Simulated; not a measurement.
# Si2SrPd2, a composed functional: a self-consistent calculation at fixed positions

Program: an electronic-structure code (development build), plane waves with its own PAW datasets. The cell is strained, with displaced atoms. It was generated, and needn't be a real material.

## Input

Lengths are in Å, energies in eV and positions fractional. Keys for the starting density, mixing and convergence are left out.

```yaml
crystal:
  lattice:
    - [-0.135001, 4.332443, 0.068449]
    - [4.381643, -0.135001, -0.076684]
    - [2.211178, 2.020299, -4.763435]
  atoms:
    - { symbol: Si, position: [0.362616, 0.382267, 0.24534] }
    - { symbol: Si, position: [0.646879, 0.625276, 0.755735] }
    - { symbol: Sr, position: [0.987412, 0.013864, 0.986923] }
    - { symbol: Pd, position: [0.755471, 0.247186, 0.510689] }
    - { symbol: Pd, position: [0.277641, 0.741239, 0.502449] }
kpoints:
  mp_grid: { grid: [3, 3, 2], shift: [0, 0, 0] }
magnetization:
  spin_polarized: false
scf:
  occupations: { method: fermi_dirac }
hamiltonian:
  pseudopotentials: { kind: paw }
  xc:
    exchange: pbe
    correlation: pbe
    exx: { coeff: 0.139, omega: 0.126 }
basis:
  ecutwfc: 420
```

## Result

The hybrid ran on the mesh above. Its free energy and density were then corrected to a 5×5×4 mesh, by adding the change that a PBE run showed between the two meshes.

- Free energy: -18769.7863 eV per cell, -3753.9573 eV per atom (its zero depends on the PAW datasets)
- Valence electrons: 54
- k-points at the start of the run: 10
- Spin: not polarised

Electrons near each atom are the smooth valence density's integral over a sphere (radii in Å: Si 1.40, Sr 1.40, Pd 1.40). The spheres may overlap, only waves up to 11 Å⁻¹ are summed, and the values aren't ionic charges.

| Atom | Electrons |
|---|---|
| Si 1 | 3.53 |
| Si 2 | 3.61 |
| Sr 3 | 8.14 |
| Pd 4 | 17.51 |
| Pd 5 | 17.50 |

Long-wave Fourier components of the smooth valence density, as its integral over the cell times exp(-iG·r), in electrons:

| h k l | d, Å | Re | Im |
|---|---|---|---|
| 0 0 1 | 4.755 | -22.8 | 1.82 |
| 0 1 1 | 4.026 | 4.63 | 0.04 |
| 1 0 0 | 3.983 | 1.75 | 0.77 |
| 0 1 0 | 3.922 | 2.78 | -0.48 |
| 1 0 1 | 3.892 | 4.14 | 0.90 |
| 1 -1 0 | 3.173 | -16.7 | 4.23 |
| 1 1 1 | 2.985 | -16.5 | 2.75 |
| 1 -1 -1 | 2.700 | 24.9 | -1.78 |
| 0 1 2 | 2.610 | 3.18 | 0.33 |
| 1 0 -1 | 2.595 | 6.62 | -0.15 |
| 1 -1 1 | 2.584 | 23.9 | -2.78 |
| 1 1 2 | 2.531 | 23.5 | -2.45 |
| 0 1 -1 | 2.526 | 4.11 | -0.63 |
| 1 1 0 | 2.526 | 23.4 | -1.38 |

This state isn't known to be the ground state.
